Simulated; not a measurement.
# Re2Ga2Si2, a composed functional: a self-consistent calculation at fixed positions

Program: an electronic-structure code (development build), plane waves with its own PAW datasets. The cell matches entry 4345680 of the Crystallography Open Database, at 0.987 times its volume per atom.

## Input

Lengths are in Å, energies in eV and positions fractional. Keys for the starting density, mixing and convergence are left out.

```yaml
crystal:
  lattice:
    - [3.179907, 0.0, 0.0]
    - [0.0, 3.179907, 0.0]
    - [0.0, 0.0, 8.01796]
  atoms:
    - { symbol: Re, position: [0.75, 0.75, 0.73063] }
    - { symbol: Re, position: [0.25, 0.25, 0.26937] }
    - { symbol: Ga, position: [0.25, 0.25, 0.9146] }
    - { symbol: Ga, position: [0.75, 0.75, 0.0854] }
    - { symbol: Si, position: [0.75, 0.75, 0.4152] }
    - { symbol: Si, position: [0.25, 0.25, 0.5848] }
kpoints:
  mp_grid: { grid: [6, 6, 3], shift: [0.0, 0.0, 0.5] }
magnetization:
  spin_polarized: false
scf:
  occupations: { method: fermi_dirac }
  lower_state_search: "off"
hamiltonian:
  pseudopotentials: { kind: paw }
  xc: { exchange: r2scan, correlation: pbe }
basis:
  ecutwfc: 500
```

## Result

- Free energy: -30616.8690 eV per cell, -5102.8115 eV per atom (its zero depends on the PAW datasets)
- Energy extrapolated to zero smearing: -30616.8665 eV per cell
- Valence electrons: 64
- k-points at the start of the run: 20
- Spin: not polarised

Electrons near each atom are the smooth valence density's integral over a sphere (radii in Å: Re 1.40, Ga 1.40, Si 1.40). The spheres may overlap, only waves up to 11 Å⁻¹ are summed, and the values aren't ionic charges.

| Atom | Electrons |
|---|---|
| Re 1 | 13.96 |
| Re 2 | 13.96 |
| Ga 3 | 12.48 |
| Ga 4 | 12.48 |
| Si 5 | 4.02 |
| Si 6 | 4.02 |

Long-wave Fourier components of the smooth valence density, as its integral over the cell times exp(-iG·r), in electrons:

| h k l | d, Å | Re | Im |
|---|---|---|---|
| 0 0 1 | 8.018 | 11.9 | 0.00 |
| 0 0 2 | 4.009 | -8.70 | 0.00 |
| 0 1 1 | 2.956 | -5.95 | 0.00 |
| 0 1 -1 | 2.956 | 5.95 | 0.00 |
| 1 0 1 | 2.956 | -5.95 | 0.00 |
| 1 0 -1 | 2.956 | 5.95 | 0.00 |
| 0 0 3 | 2.673 | 4.65 | 0.00 |
| 0 1 2 | 2.491 | 16.6 | 0.00 |
| 0 1 -2 | 2.491 | -16.6 | 0.00 |
| 1 0 2 | 2.491 | 16.6 | 0.00 |
| 1 0 -2 | 2.491 | -16.6 | 0.00 |
| 1 1 0 | 2.248 | -26.9 | 0.00 |
| 1 -1 0 | 2.248 | 26.9 | 0.00 |
| 1 1 1 | 2.165 | -11.1 | 0.00 |

This state isn't known to be the ground state.
